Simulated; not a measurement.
# Mn2CsF3, HSE06: a self-consistent calculation at fixed positions

Program: an electronic-structure code (development build), plane waves with its own PAW datasets. The cell is a known structure type with other elements put in, then strained and with its atoms displaced. It was generated, and needn't be a real material.

## Input

Lengths are in Å, energies in eV and positions fractional. Keys for the starting density, mixing and convergence are left out.

```yaml
crystal:
  lattice:
    - [3.043355, 5.320192, -0.001141]
    - [-3.159699, 5.387364, -0.042681]
    - [0.027933, -0.017013, 4.170577]
  atoms:
    - { symbol: Mn, position: [0.357628, 0.310443, 0.48608], spin: 4.5 }
    - { symbol: Mn, position: [0.64684, 0.675272, 0.48816], spin: 4.5 }
    - { symbol: Cs, position: [0.969851, 0.011664, 0.032818] }
    - { symbol: F, position: [0.556065, 0.427205, 0.952702] }
    - { symbol: F, position: [0.503765, 0.972196, 0.973025] }
    - { symbol: F, position: [0.054437, 0.496629, 0.059868] }
kpoints:
  mp_grid: { grid: [2, 2, 3], shift: [0, 0, 0] }
magnetization:
  spin_polarized: true
scf:
  occupations: { method: fermi_dirac }
  lower_state_search: full
hamiltonian:
  pseudopotentials: { kind: paw }
  xc: hse06
basis:
  ecutwfc: 420
```

## Result

The hybrid ran on the mesh above. Its free energy and density were then corrected to a 4×4×4 mesh, by adding the change that a PBE run showed between the two meshes.

- Free energy: -15896.5785 eV per cell, -2649.4297 eV per atom (its zero depends on the PAW datasets)
- Valence electrons: 60
- k-points at the start of the run: 8
- Spin: collinear
- Total spin moment of the cell: about 0.2 μB

Electrons near each atom are the smooth valence density's integral over a sphere (radii in Å: Mn 1.40, Cs 1.40, F 0.96). The spheres may overlap, only waves up to 11 Å⁻¹ are summed, and the values aren't ionic charges. The spin moments are the program's own, from other spheres that don't overlap.

| Atom | Electrons | Spin moment, μB |
|---|---|---|
| Mn 1 | 13.40 | -4.58 |
| Mn 2 | 13.43 | 4.76 |
| Cs 3 | 6.71 | 0.00 |
| F 4 | 6.68 | 0.02 |
| F 5 | 6.67 | 0.03 |
| F 6 | 6.67 | 0.00 |

Long-wave Fourier components of the smooth valence density, as its integral over the cell times exp(-iG·r), in electrons:

| h k l | d, Å | Re | Im |
|---|---|---|---|
| 0 1 0 | 5.417 | -10.6 | -2.83 |
| 1 1 0 | 5.353 | -12.2 | 2.10 |
| 1 0 0 | 5.317 | -16.5 | 1.60 |
| 0 0 1 | 4.170 | -0.57 | -2.36 |
| 0 1 -1 | 3.330 | 7.28 | -3.02 |
| 1 1 -1 | 3.302 | 7.38 | -0.68 |
| 1 0 1 | 3.293 | 9.56 | -3.63 |
| 0 1 1 | 3.280 | 7.84 | 0.12 |
| 1 1 1 | 3.277 | 8.97 | 5.02 |
| 1 0 -1 | 3.269 | 12.1 | 4.91 |
| 1 2 0 | 3.122 | 19.3 | -4.78 |
| 1 -1 0 | 3.101 | 16.4 | -1.36 |
| 2 1 0 | 3.064 | 19.1 | 6.82 |
| 0 2 0 | 2.709 | 2.98 | 4.68 |

This state isn't known to be the ground state.
